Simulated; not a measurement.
# Os2Si2Sm, a composed functional: a self-consistent calculation at fixed positions

Program: an electronic-structure code (development build), plane waves with its own PAW datasets. The cell matches entry 1538223 of the Crystallography Open Database, at 0.976 times its volume per atom.

## Input

Lengths are in Å, energies in eV and positions fractional. Keys for the starting density, mixing and convergence are left out.

```yaml
crystal:
  lattice:
    - [0.0, 4.115048, 0.0]
    - [4.115048, 0.0, 0.0]
    - [2.057524, 2.057524, -4.865952]
  atoms:
    - { symbol: Os, position: [0.75, 0.25, 0.5] }
    - { symbol: Os, position: [0.25, 0.75, 0.5] }
    - { symbol: Si, position: [0.375, 0.375, 0.25] }
    - { symbol: Si, position: [0.625, 0.625, 0.75] }
    - { symbol: Sm, position: [0.0, 0.0, 0.0] }
kpoints:
  mp_grid: { grid: [3, 3, 2], shift: [0, 0, 0] }
magnetization:
  spin_polarized: false
scf:
  occupations: { method: fermi_dirac }
hamiltonian:
  pseudopotentials: { kind: paw }
  xc:
    exchange: pbe
    correlation: pbe
    exx: [{ coeff: 0.368, omega: 0.849 }, { coeff: 0.086 }]
basis:
  ecutwfc: 420
```

## Result

The hybrid ran on the mesh above. Its free energy and density were then corrected to a 5×5×4 mesh, by adding the change that a PBE run showed between the two meshes.

- Free energy: -32288.7439 eV per cell, -6457.7488 eV per atom (its zero depends on the PAW datasets)
- Valence electrons: 56
- Spin: not polarised

Electrons near each atom are the smooth valence density's integral over a sphere (radii in Å: Os 1.40, Si 1.40, Sm 1.40). The spheres may overlap, only waves up to 11 Å⁻¹ are summed, and the values aren't ionic charges.

| Atom | Electrons |
|---|---|
| Os 1 | 15.19 |
| Os 2 | 15.19 |
| Si 3 | 4.17 |
| Si 4 | 4.17 |
| Sm 5 | 13.77 |

Long-wave Fourier components of the smooth valence density, as its integral over the cell times exp(-iG·r), in electrons:

| h k l | d, Å | Re | Im |
|---|---|---|---|
| 0 0 1 | 4.866 | -13.4 | 0.00 |
| 0 1 0 | 3.790 | 8.01 | 0.00 |
| 0 1 1 | 3.790 | 8.01 | 0.00 |
| 1 0 0 | 3.790 | 8.03 | 0.00 |
| 1 0 1 | 3.790 | 8.02 | 0.00 |
| 1 1 1 | 2.910 | -7.23 | 0.00 |
| 1 -1 0 | 2.910 | -7.24 | 0.00 |
| 0 1 2 | 2.548 | 8.14 | 0.00 |
| 0 1 -1 | 2.548 | 8.14 | 0.00 |
| 1 0 2 | 2.548 | 8.14 | 0.00 |
| 1 0 -1 | 2.548 | 8.14 | 0.00 |
| 1 1 0 | 2.497 | 21.6 | 0.00 |
| 1 1 2 | 2.497 | 21.6 | 0.00 |
| 1 -1 1 | 2.497 | 21.6 | 0.00 |

A later search on this cell and these settings reached a lower state, so the state above isn't the ground state.
